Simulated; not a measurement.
# Mn2O4, r2SCAN +U: a self-consistent calculation at fixed positions

Program: an electronic-structure code (development build), plane waves with its own PAW datasets. The cell is a known structure type with other elements put in, at an estimated volume. It was generated, and needn't be a real material.

## Input

Lengths are in Å, energies in eV and positions fractional. Keys for the starting density, mixing and convergence are left out.

```yaml
crystal:
  lattice:
    - [4.3906252, 0.0, 0.0]
    - [0.0, 4.3906252, 0.0]
    - [0.0, 0.0, 2.88618484]
  atoms:
    - { symbol: Mn, position: [0.0, 0.0, 0.0], spin: 3.0 }
    - { symbol: Mn, position: [0.5, 0.5, 0.5], spin: 3.0 }
    - { symbol: O, position: [0.304, 0.304, 0.0] }
    - { symbol: O, position: [0.696, 0.696, 0.0] }
    - { symbol: O, position: [0.804, 0.196, 0.5] }
    - { symbol: O, position: [0.196, 0.804, 0.5] }
kpoints:
  mp_grid: { grid: [4, 4, 6], shift: [0.0, 0.0, 0.5] }
magnetization:
  spin_polarized: true
scf:
  occupations: { method: fermi_dirac, width: 0.0745 }
hamiltonian:
  pseudopotentials: { kind: paw }
  xc: r2scan
  hubbard:
    projectors: all-electron-ortho-atomic
    sites: [{ species: Mn, l: d, u_eff: 3.86 }]
basis:
  ecutwfc: 500
```

## Result

- Free energy: -10078.9323 eV per cell, -1679.8220 eV per atom (its zero depends on the PAW datasets)
- Energy extrapolated to zero smearing: -10078.9296 eV per cell
- Valence electrons: 54
- k-points at the start of the run: 18
- Spin: collinear
- Total spin moment of the cell: about 6.0 μB

Electrons near each atom are the smooth valence density's integral over a sphere (radii in Å: Mn 1.40, O 0.95). The spheres may overlap, only waves up to 11 Å⁻¹ are summed, and the values aren't ionic charges. The spin moments are the program's own, from other spheres that don't overlap.

| Atom | Electrons | Spin moment, μB |
|---|---|---|
| Mn 1 | 15.80 | 2.78 |
| Mn 2 | 15.80 | 2.78 |
| O 3 | 5.80 | -0.09 |
| O 4 | 5.80 | -0.09 |
| O 5 | 5.80 | -0.09 |
| O 6 | 5.80 | -0.09 |

Long-wave Fourier components of the smooth valence density, as its integral over the cell times exp(-iG·r), in electrons:

| h k l | d, Å | Re | Im |
|---|---|---|---|
| 1 1 0 | 3.105 | 22.5 | 0.00 |
| 1 -1 0 | 3.105 | 22.5 | 0.00 |
| 0 1 1 | 2.412 | 12.4 | 0.00 |
| 0 1 -1 | 2.412 | 12.4 | 0.00 |
| 1 0 1 | 2.412 | 12.4 | 0.00 |
| 1 0 -1 | 2.412 | 12.4 | 0.00 |
| 0 2 0 | 2.195 | 5.66 | 0.00 |
| 2 0 0 | 2.195 | 5.66 | 0.00 |
| 1 1 1 | 2.114 | -11.7 | 0.00 |
| 1 1 -1 | 2.114 | -11.7 | 0.00 |
| 1 -1 1 | 2.114 | 11.7 | 0.00 |
| 1 -1 -1 | 2.114 | 11.7 | 0.00 |
| 1 2 0 | 1.964 | 7.06 | 0.00 |
| 1 -2 0 | 1.964 | -7.06 | 0.00 |

This state isn't known to be the ground state.
